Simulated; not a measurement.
# Cu7FBaAs4, revPBE: a self-consistent calculation at fixed positions

Program: an electronic-structure code (development build), plane waves with its own PAW datasets. The cell is a crystal's, with a point defect. It was generated, and needn't be a real material.

## Input

Lengths are in Å, energies in eV and positions fractional. Keys for the starting density, mixing and convergence are left out.

```yaml
crystal:
  lattice:
    - [0.051102, -0.026174, 3.971974]
    - [5.200215, -5.180647, 2.087766]
    - [5.274909, 5.306443, -1.953156]
  atoms:
    - { symbol: Cu, position: [0.399922, 0.640104, 0.41689] }
    - { symbol: Cu, position: [0.994096, 0.63297, 0.638952] }
    - { symbol: Cu, position: [0.619042, 0.320337, 0.605311] }
    - { symbol: Cu, position: [0.020635, 0.344154, 0.341225] }
    - { symbol: Cu, position: [0.65795, 0.534321, 0.886796] }
    - { symbol: Cu, position: [0.181951, 0.075386, 0.537646] }
    - { symbol: F, position: [0.314294, 0.474623, 0.147038] }
    - { symbol: Cu, position: [0.813982, 0.897595, 0.427821] }
    - { symbol: Ba, position: [0.876766, 0.028692, 0.996053] }
    - { symbol: As, position: [0.533077, 0.81341, 0.732228] }
    - { symbol: As, position: [0.213192, 0.332884, 0.801297] }
    - { symbol: As, position: [0.536074, 0.2457, 0.34958] }
    - { symbol: As, position: [0.700324, 0.665476, 0.201908] }
kpoints:
  mp_grid: { grid: [5, 3, 3], shift: [0.0, 0.5, 0.5] }
magnetization:
  spin_polarized: false
scf:
  occupations: { method: fermi_dirac }
  lower_state_search: "off"
hamiltonian:
  pseudopotentials: { kind: paw }
  xc: revpbe
basis:
  ecutwfc: 420
```

## Result

- Free energy: -72605.6885 eV per cell, -5585.0530 eV per atom (its zero depends on the PAW datasets)
- Energy extrapolated to zero smearing: -72605.5700 eV per cell
- Valence electrons: 210
- k-points at the start of the run: 23
- Spin: not polarised

Electrons near each atom are the smooth valence density's integral over a sphere (radii in Å: Cu 1.40, F 0.96, Ba 1.40, As 1.40). The spheres may overlap, only waves up to 11 Å⁻¹ are summed, and the values aren't ionic charges.

| Atom | Electrons |
|---|---|
| Cu 1 | 18.58 |
| Cu 2 | 18.76 |
| Cu 3 | 19.17 |
| Cu 4 | 19.26 |
| Cu 5 | 18.55 |
| Cu 6 | 18.65 |
| F 7 | 6.67 |
| Cu 8 | 18.61 |
| Ba 9 | 7.43 |
| As 10 | 14.31 |
| As 11 | 14.18 |
| As 12 | 15.14 |
| As 13 | 14.07 |

Long-wave Fourier components of the smooth valence density, as its integral over the cell times exp(-iG·r), in electrons:

| h k l | d, Å | Re | Im |
|---|---|---|---|
| 0 0 1 | 7.491 | -60.5 | 6.20 |
| 0 1 0 | 7.311 | -35.4 | -1.18 |
| 0 1 1 | 5.235 | -17.7 | 2.44 |
| 0 1 -1 | 5.229 | -10.7 | 8.79 |
| 0 0 2 | 3.745 | -1.33 | 21.3 |
| 1 1 0 | 3.745 | -7.78 | -8.78 |
| 1 1 -1 | 3.729 | -12.8 | -6.85 |
| 1 0 0 | 3.696 | -10.8 | 15.8 |
| 1 0 -1 | 3.681 | -11.2 | 12.1 |
| 0 2 0 | 3.655 | -13.0 | -1.02 |
| 0 1 2 | 3.335 | 34.0 | -7.37 |
| 0 1 -2 | 3.332 | 18.2 | 4.82 |
| 0 2 1 | 3.287 | 20.9 | 4.38 |
| 0 2 -1 | 3.284 | 24.9 | -6.12 |

This state isn't known to be the ground state.
